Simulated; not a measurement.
# ScV2O8K3, PBE: a self-consistent calculation at fixed positions

Program: an electronic-structure code (development build), plane waves with its own PAW datasets. The cell matches entry 4331324 of the Crystallography Open Database, at 1.043 times its volume per atom.

## Input

Lengths are in Å, energies in eV and positions fractional. Keys for the starting density, mixing and convergence are left out.

```yaml
crystal:
  lattice:
    - [5.845602, 0.0, 0.0]
    - [-2.922801, 5.062443, 0.0]
    - [0.0, 0.0, 7.580682]
  atoms:
    - { symbol: Sc, position: [0.0, 0.0, 0.5] }
    - { symbol: V, position: [0.6667, 0.3333, 0.74601] }
    - { symbol: V, position: [0.3333, 0.6667, 0.25399] }
    - { symbol: O, position: [0.6667, 0.3333, 0.965] }
    - { symbol: O, position: [0.3333, 0.6667, 0.035] }
    - { symbol: O, position: [0.3402, 0.17011, 0.6665] }
    - { symbol: O, position: [0.82989, 0.17009, 0.6665] }
    - { symbol: O, position: [0.82991, 0.6598, 0.6665] }
    - { symbol: O, position: [0.17011, 0.3402, 0.3335] }
    - { symbol: O, position: [0.17009, 0.82989, 0.3335] }
    - { symbol: O, position: [0.6598, 0.82991, 0.3335] }
    - { symbol: K, position: [0.6667, 0.3333, 0.31028] }
    - { symbol: K, position: [0.3333, 0.6667, 0.68972] }
    - { symbol: K, position: [0.0, 0.0, 0.0] }
kpoints:
  mp_grid: { grid: [4, 4, 3], shift: [0.0, 0.0, 0.0] }
magnetization:
  spin_polarized: false
scf:
  occupations: { method: fermi_dirac }
  lower_state_search: "off"
hamiltonian:
  pseudopotentials: { kind: paw }
  xc: pbe
basis:
  ecutwfc: 420
```

## Result

- Free energy: -17129.7346 eV per cell, -1223.5525 eV per atom (its zero depends on the PAW datasets)
- Energy extrapolated to zero smearing: -17129.7346 eV per cell
- Valence electrons: 112
- k-points at the start of the run: 17
- Spin: not polarised

Electrons near each atom are the smooth valence density's integral over a sphere (radii in Å: Sc 1.40, V 1.40, O 0.95, K 1.40). The spheres may overlap, only waves up to 11 Å⁻¹ are summed, and the values aren't ionic charges.

| Atom | Electrons |
|---|---|
| Sc 1 | 9.82 |
| V 2 | 14.58 |
| V 3 | 14.58 |
| O 4 | 5.68 |
| O 5 | 5.68 |
| O 6 | 5.70 |
| O 7 | 5.70 |
| O 8 | 5.70 |
| O 9 | 5.70 |
| O 10 | 5.70 |
| O 11 | 5.70 |
| K 12 | 7.87 |
| K 13 | 7.87 |
| K 14 | 7.80 |

Long-wave Fourier components of the smooth valence density, as its integral over the cell times exp(-iG·r), in electrons:

| h k l | d, Å | Re | Im |
|---|---|---|---|
| 0 0 1 | 7.581 | -14.4 | 0.00 |
| 1 0 0 | 5.062 | -2.91 | 0.00 |
| 0 1 0 | 5.062 | -2.91 | 0.00 |
| 1 -1 0 | 5.062 | -2.94 | 0.00 |
| 1 0 1 | 4.210 | -23.3 | 0.00 |
| 1 0 -1 | 4.210 | 10.9 | 0.00 |
| 0 1 1 | 4.210 | 10.9 | 0.00 |
| 0 1 -1 | 4.210 | -23.3 | 0.00 |
| 1 -1 1 | 4.210 | 10.9 | 0.00 |
| 1 -1 -1 | 4.210 | -23.3 | 0.00 |
| 0 0 2 | 3.790 | -20.1 | 0.00 |
| 0 1 2 | 3.034 | 18.8 | 0.00 |
| 0 1 -2 | 3.034 | 15.7 | 0.00 |
| 1 0 2 | 3.034 | 15.7 | 0.00 |

This state isn't known to be the ground state.
